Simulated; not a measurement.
# F6CaPb, r2SCAN: a self-consistent calculation at fixed positions

Program: an electronic-structure code (development build), plane waves with its own PAW datasets. The cell is strained, with displaced atoms. It was generated, and needn't be a real material.

## Input

Lengths are in Å, energies in eV and positions fractional. Keys for the starting density, mixing and convergence are left out.

```yaml
crystal:
  lattice:
    - [-0.068386, 4.232881, 4.172108]
    - [4.273936, -0.124967, 4.228689]
    - [4.179349, 4.194875, -0.030379]
  atoms:
    - { symbol: F, position: [0.751743, 0.22722, 0.245742] }
    - { symbol: F, position: [0.256984, 0.766298, 0.235732] }
    - { symbol: F, position: [0.256863, 0.760478, 0.742985] }
    - { symbol: F, position: [0.760698, 0.242623, 0.77669] }
    - { symbol: F, position: [0.283858, 0.257398, 0.741338] }
    - { symbol: F, position: [0.751917, 0.76903, 0.251861] }
    - { symbol: Ca, position: [0.512304, 0.49386, 0.504031] }
    - { symbol: Pb, position: [0.003971, 0.028052, 0.980526] }
kpoints:
  mp_grid: { grid: [4, 4, 4], shift: [0.5, 0.0, 0.0] }
magnetization:
  spin_polarized: false
scf:
  occupations: { method: fermi_dirac }
hamiltonian:
  pseudopotentials: { kind: paw }
  xc: r2scan
basis:
  ecutwfc: 500
```

## Result

- Free energy: -18605.9655 eV per cell, -2325.7457 eV per atom (its zero depends on the PAW datasets)
- Energy extrapolated to zero smearing: -18605.9655 eV per cell
- Valence electrons: 66
- k-points at the start of the run: 32
- Spin: not polarised

Electrons near each atom are the smooth valence density's integral over a sphere (radii in Å: F 0.96, Ca 1.40, Pb 1.40). The spheres may overlap, only waves up to 11 Å⁻¹ are summed, and the values aren't ionic charges.

| Atom | Electrons |
|---|---|
| F 1 | 6.76 |
| F 2 | 6.70 |
| F 3 | 6.71 |
| F 4 | 6.79 |
| F 5 | 6.76 |
| F 6 | 6.73 |
| Ca 7 | 8.83 |
| Pb 8 | 12.18 |

Long-wave Fourier components of the smooth valence density, as its integral over the cell times exp(-iG·r), in electrons:

| h k l | d, Å | Re | Im |
|---|---|---|---|
| 0 1 0 | 5.014 | 5.48 | -1.98 |
| 1 0 0 | 4.925 | 1.40 | 0.42 |
| 0 0 1 | 4.869 | 3.80 | 1.28 |
| 1 1 1 | 4.822 | 4.62 | -0.29 |
| 1 0 1 | 4.273 | 29.2 | 0.33 |
| 0 1 1 | 4.258 | 29.1 | -2.98 |
| 1 1 0 | 4.215 | 28.9 | -0.60 |
| 1 -1 0 | 3.076 | 1.97 | 1.17 |
| 0 1 -1 | 3.032 | 1.86 | -0.76 |
| 1 2 1 | 3.004 | 2.22 | -1.77 |
| 1 0 -1 | 2.987 | 1.94 | 0.58 |
| 2 1 1 | 2.971 | 2.45 | 3.69 |
| 1 1 2 | 2.961 | 2.22 | -1.02 |
| 1 -1 1 | 2.616 | 1.07 | 2.59 |

This state isn't known to be the ground state.
